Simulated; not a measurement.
# Cs2PdC2, LC-ωPBE: a self-consistent calculation at fixed positions

Program: an electronic-structure code (development build), plane waves with its own PAW datasets. The cell matches entry 1526416 of the Crystallography Open Database, at 1.043 times its volume per atom.

## Input

Lengths are in Å, energies in eV and positions fractional. Keys for the starting density, mixing and convergence are left out.

```yaml
crystal:
  lattice:
    - [5.70387508, 0.0, 0.0]
    - [-2.85193754, 4.93970025, 0.0]
    - [0.0, 0.0, 5.37322154]
  atoms:
    - { symbol: Cs, position: [0.3333, 0.6667, 0.2736] }
    - { symbol: Cs, position: [0.6667, 0.3333, 0.7264] }
    - { symbol: Pd, position: [0.0, 0.0, 0.0] }
    - { symbol: C, position: [0.0, 0.0, 0.3811] }
    - { symbol: C, position: [0.0, 0.0, 0.6189] }
kpoints:
  mp_grid: { grid: [2, 2, 2], shift: [0, 0, 0] }
magnetization:
  spin_polarized: false
scf:
  occupations: { method: fermi_dirac }
hamiltonian:
  pseudopotentials: { kind: paw }
  xc: lc_wpbe
basis:
  ecutwfc: 420
```

## Result

The hybrid ran on the mesh above. Its free energy and density were then corrected to a 4×4×4 mesh, by adding the change that a PBE run showed between the two meshes.

- Free energy: -18810.8418 eV per cell, -3762.1684 eV per atom (its zero depends on the PAW datasets)
- Valence electrons: 44
- k-points at the start of the run: 6
- Spin: not polarised

Electrons near each atom are the smooth valence density's integral over a sphere (radii in Å: Cs 1.40, Pd 1.40, C 1.06). The spheres may overlap, only waves up to 11 Å⁻¹ are summed, and the values aren't ionic charges.

| Atom | Electrons |
|---|---|
| Cs 1 | 6.70 |
| Cs 2 | 6.70 |
| Pd 3 | 17.54 |
| C 4 | 4.21 |
| C 5 | 4.21 |

Long-wave Fourier components of the smooth valence density, as its integral over the cell times exp(-iG·r), in electrons:

| h k l | d, Å | Re | Im |
|---|---|---|---|
| 0 0 1 | 5.373 | 8.79 | 0.00 |
| 1 -1 0 | 4.940 | 16.5 | 0.00 |
| 0 1 0 | 4.940 | 16.5 | 0.00 |
| 1 0 0 | 4.940 | 16.5 | 0.00 |
| 1 -1 1 | 3.636 | 17.0 | 0.00 |
| 1 -1 -1 | 3.636 | 2.68 | 0.00 |
| 1 0 1 | 3.636 | 2.68 | 0.00 |
| 1 0 -1 | 3.636 | 17.0 | 0.00 |
| 0 1 1 | 3.636 | 17.0 | 0.00 |
| 0 1 -1 | 3.636 | 2.68 | 0.00 |
| 2 -1 0 | 2.852 | 20.8 | 0.00 |
| 1 -2 0 | 2.852 | 20.8 | 0.00 |
| 1 1 0 | 2.852 | 20.8 | 0.00 |
| 0 0 2 | 2.687 | 6.67 | 0.00 |

This state isn't known to be the ground state.
